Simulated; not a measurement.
# O8Cl2Bi4Dy2Br, PBE +U: a self-consistent calculation at fixed positions

Program: an electronic-structure code (development build), plane waves with its own PAW datasets. The cell is a crystal's, with a point defect. It was generated, and needn't be a real material.

## Input

Lengths are in Å, energies in eV and positions fractional. Keys for the starting density, mixing and convergence are left out.

```yaml
crystal:
  lattice:
    - [8.011506, -0.13816, -0.286818]
    - [-0.06908, 4.030741, 0.030074]
    - [3.674961, 0.000289, 9.25477]
  atoms:
    - { symbol: O, position: [0.325418, 0.993378, 0.852744] }
    - { symbol: O, position: [0.845034, 0.979739, 0.835873] }
    - { symbol: O, position: [0.068131, 0.488664, 0.843848] }
    - { symbol: O, position: [0.576452, 0.530541, 0.840874] }
    - { symbol: O, position: [0.174096, 0.001305, 0.149101] }
    - { symbol: O, position: [0.693574, 0.999806, 0.163744] }
    - { symbol: O, position: [0.427025, 0.53583, 0.150882] }
    - { symbol: O, position: [0.914145, 0.495351, 0.160917] }
    - { symbol: Cl, position: [0.252793, 0.986632, 0.47904] }
    - { symbol: Cl, position: [0.739577, 0.99719, 0.488996] }
    - { symbol: Bi, position: [0.389781, 0.506584, 0.715862] }
    - { symbol: Bi, position: [0.878474, 0.466377, 0.709893] }
    - { symbol: Bi, position: [0.113623, 0.51242, 0.301978] }
    - { symbol: Bi, position: [0.619643, 0.491349, 0.276125] }
    - { symbol: Dy, position: [0.987675, 0.002128, 0.012637], spin: 5.0 }
    - { symbol: Dy, position: [0.495601, 0.011512, 0.999752], spin: 5.0 }
    - { symbol: Br, position: [0.319532, 0.463195, 0.519755] }
kpoints:
  mp_grid: { grid: [3, 5, 2], shift: [0.0, 0.5, 0.5] }
magnetization:
  spin_polarized: true
scf:
  occupations: { method: cold, width: 0.1034 }
hamiltonian:
  pseudopotentials: { kind: paw }
  xc: pbe
  hubbard:
    sites: [{ species: Dy, l: f, u_eff: 6.34 }]
    projectors: all-electron-ortho-atomic
basis:
  ecutwfc: 420
```

## Result

- Free energy: -80277.7791 eV per cell, -4722.2223 eV per atom (its zero depends on the PAW datasets)
- Energy extrapolated to zero smearing: -80277.7791 eV per cell
- Valence electrons: 169
- k-points at the start of the run: 15
- Spin: collinear
- Total spin moment of the cell: about 10.2 μB

Electrons near each atom are the smooth valence density's integral over a sphere (radii in Å: O 0.95, Cl 1.28, Bi 1.40, Dy 1.40, Br 1.40). The spheres may overlap, only waves up to 11 Å⁻¹ are summed, and the values aren't ionic charges. The spin moments are the program's own, from other spheres that don't overlap.

| Atom | Electrons | Spin moment, μB |
|---|---|---|
| O 1 | 5.59 | 0.01 |
| O 2 | 5.58 | 0.00 |
| O 3 | 5.56 | -0.01 |
| O 4 | 5.61 | 0.00 |
| O 5 | 5.56 | 0.00 |
| O 6 | 5.65 | -0.01 |
| O 7 | 5.60 | -0.01 |
| O 8 | 5.62 | 0.00 |
| Cl 9 | 6.61 | 0.03 |
| Cl 10 | 6.16 | 0.00 |
| Bi 11 | 12.96 | 0.01 |
| Bi 12 | 12.60 | 0.00 |
| Bi 13 | 12.51 | 0.00 |
| Bi 14 | 12.74 | 0.00 |
| Dy 15 | 17.62 | 4.93 |
| Dy 16 | 17.57 | 4.93 |
| Br 17 | 7.06 | 0.03 |

Long-wave Fourier components of the smooth valence density, as its integral over the cell times exp(-iG·r), in electrons:

| h k l | d, Å | Re | Im |
|---|---|---|---|
| 0 0 1 | 9.380 | 31.2 | -1.73 |
| 1 0 0 | 7.548 | -2.20 | -2.77 |
| 1 0 1 | 7.173 | 2.76 | 4.13 |
| 1 0 -1 | 5.103 | 0.17 | 6.96 |
| 1 0 2 | 4.765 | 1.25 | -7.05 |
| 0 0 2 | 4.690 | -9.13 | -1.20 |
| 0 1 0 | 4.029 | -4.43 | -0.68 |
| 2 0 1 | 3.997 | 2.16 | 3.89 |
| 2 0 0 | 3.774 | 21.5 | 7.43 |
| 0 1 1 | 3.719 | 34.0 | -1.80 |
| 0 1 -1 | 3.684 | 31.0 | 3.37 |
| 1 -1 0 | 3.610 | 1.06 | 4.52 |
| 2 0 2 | 3.587 | 31.4 | 3.36 |
| 1 -1 1 | 3.551 | -1.82 | -3.23 |

This state isn't known to be the ground state. An open f shell has many self-consistent states, and a run often ends in a higher one.
